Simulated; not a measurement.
# PdCs2I6, r2SCAN: a self-consistent calculation at fixed positions

Program: an electronic-structure code (development build), plane waves with its own PAW datasets. The cell is a known structure type with other elements put in, then strained and with its atoms displaced. It was generated, and needn't be a real material.

## Input

Lengths are in Å, energies in eV and positions fractional. Keys for the starting density, mixing and convergence are left out.

```yaml
crystal:
  lattice:
    - [-0.194211, 5.349335, 5.461727]
    - [5.015477, -0.03698, 5.304497]
    - [5.05503, 5.231657, -0.076533]
  atoms:
    - { symbol: Pd, position: [0.025543, 0.996783, 0.992455] }
    - { symbol: Cs, position: [0.267021, 0.258401, 0.247988] }
    - { symbol: Cs, position: [0.781166, 0.71692, 0.746609] }
    - { symbol: I, position: [0.748512, 0.227334, 0.262224] }
    - { symbol: I, position: [0.257391, 0.761219, 0.237614] }
    - { symbol: I, position: [0.250383, 0.741654, 0.754059] }
    - { symbol: I, position: [0.745621, 0.252997, 0.740064] }
    - { symbol: I, position: [0.253344, 0.244488, 0.743562] }
    - { symbol: I, position: [0.753001, 0.749947, 0.256638] }
kpoints:
  mp_grid: { grid: [3, 3, 3], shift: [0.5, 0.0, 0.5] }
magnetization:
  spin_polarized: false
scf:
  occupations: { method: fermi_dirac, width: 0.018 }
  lower_state_search: "off"
hamiltonian:
  pseudopotentials: { kind: paw }
  xc: r2scan
basis:
  ecutwfc: 500
```

## Result

- Free energy: -63532.3342 eV per cell, -7059.1482 eV per atom (its zero depends on the PAW datasets)
- Energy extrapolated to zero smearing: -63532.3326 eV per cell
- Valence electrons: 138
- k-points at the start of the run: 14
- Spin: not polarised

Electrons near each atom are the smooth valence density's integral over a sphere (radii in Å: Pd 1.40, Cs 1.40, I 1.40). The spheres may overlap, only waves up to 11 Å⁻¹ are summed, and the values aren't ionic charges.

| Atom | Electrons |
|---|---|
| Pd 1 | 17.47 |
| Cs 2 | 6.72 |
| Cs 3 | 6.72 |
| I 4 | 15.15 |
| I 5 | 15.16 |
| I 6 | 15.17 |
| I 7 | 15.11 |
| I 8 | 15.16 |
| I 9 | 15.11 |

Long-wave Fourier components of the smooth valence density, as its integral over the cell times exp(-iG·r), in electrons:

| h k l | d, Å | Re | Im |
|---|---|---|---|
| 1 0 0 | 6.282 | 15.2 | -2.59 |
| 0 0 1 | 6.098 | 14.2 | 0.82 |
| 0 1 0 | 6.040 | 16.8 | 0.28 |
| 1 1 1 | 5.977 | 17.8 | -1.49 |
| 1 1 0 | 5.417 | 31.1 | 0.12 |
| 1 0 1 | 5.307 | 31.3 | -3.75 |
| 0 1 1 | 5.127 | 31.2 | -0.19 |
| 2 1 1 | 3.818 | -2.56 | -3.56 |
| 1 0 -1 | 3.808 | -2.49 | -7.04 |
| 0 1 -1 | 3.764 | -2.33 | 5.98 |
| 1 -1 0 | 3.742 | -2.54 | -3.83 |
| 1 2 1 | 3.644 | -2.16 | -5.24 |
| 1 1 2 | 3.635 | -2.30 | -3.00 |
| 2 1 0 | 3.307 | 8.49 | -3.71 |

This state isn't known to be the ground state.
